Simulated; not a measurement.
# Co2N4C2, r2SCAN: a self-consistent calculation at fixed positions

Program: an electronic-structure code (development build), plane waves with its own PAW datasets. The cell is a known structure type with other elements put in, at an estimated volume. It was generated, and needn't be a real material.

## Input

Lengths are in Å, energies in eV and positions fractional. Keys for the starting density, mixing and convergence are left out.

```yaml
crystal:
  lattice:
    - [3.178999, 0.0, 0.0]
    - [-1.589499, 2.753096, 0.0]
    - [0.0, 0.0, 9.347565]
  atoms:
    - { symbol: Co, position: [0.0, 0.0, 0.5] }
    - { symbol: Co, position: [0.0, 0.0, 0.0] }
    - { symbol: "N", position: [0.6667, 0.3333, 0.383] }
    - { symbol: "N", position: [0.3334, 0.6667, 0.883] }
    - { symbol: "N", position: [0.6667, 0.3333, 0.117] }
    - { symbol: "N", position: [0.3333, 0.6666, 0.617] }
    - { symbol: C, position: [0.6667, 0.3333, 0.25] }
    - { symbol: C, position: [0.3334, 0.6667, 0.75] }
kpoints:
  mp_grid: { grid: [6, 6, 2], shift: [0.0, 0.0, 0.0] }
magnetization:
  spin_polarized: false
scf:
  occupations: { method: fermi_dirac }
  lower_state_search: "off"
hamiltonian:
  pseudopotentials: { kind: paw }
  xc: r2scan
basis:
  ecutwfc: 500
```

## Result

- Free energy: -12303.3602 eV per cell, -1537.9200 eV per atom (its zero depends on the PAW datasets)
- Energy extrapolated to zero smearing: -12303.2959 eV per cell
- Valence electrons: 62
- k-points at the start of the run: 40
- Spin: not polarised

Electrons near each atom are the smooth valence density's integral over a sphere (radii in Å: Co 1.39, N 1.02, C 1.06). The spheres may overlap, only waves up to 11 Å⁻¹ are summed, and the values aren't ionic charges.

| Atom | Electrons |
|---|---|
| Co 1 | 16.63 |
| Co 2 | 16.63 |
| N 3 | 5.33 |
| N 4 | 5.33 |
| N 5 | 5.33 |
| N 6 | 5.33 |
| C 7 | 5.11 |
| C 8 | 5.11 |

Long-wave Fourier components of the smooth valence density, as the integral over the cell of the density times exp(-iG·r), in electrons:

| h k l | d, Å | Re | Im |
|---|---|---|---|
| 0 0 2 | 4.674 | 25.2 | 0.00 |
| 0 1 0 | 2.753 | 15.7 | 0.00 |
| 1 0 0 | 2.753 | 15.7 | 0.00 |
| 1 -1 0 | 2.753 | 15.7 | 0.00 |
| 0 1 1 | 2.641 | -10.2 | 0.00 |
| 0 1 -1 | 2.641 | 10.2 | 0.00 |
| 1 0 1 | 2.641 | 10.2 | 0.00 |
| 1 0 -1 | 2.641 | -10.2 | 0.00 |
| 1 -1 1 | 2.641 | -10.2 | 0.00 |
| 1 -1 -1 | 2.641 | 10.2 | 0.00 |
| 0 1 2 | 2.372 | 22.9 | 0.00 |
| 0 1 -2 | 2.372 | 22.9 | 0.00 |
| 1 0 2 | 2.372 | 22.9 | 0.00 |
| 1 0 -2 | 2.372 | 22.9 | 0.00 |

This state isn't known to be the ground state. Spin polarisation was switched off, and a magnetic state may lie much lower.
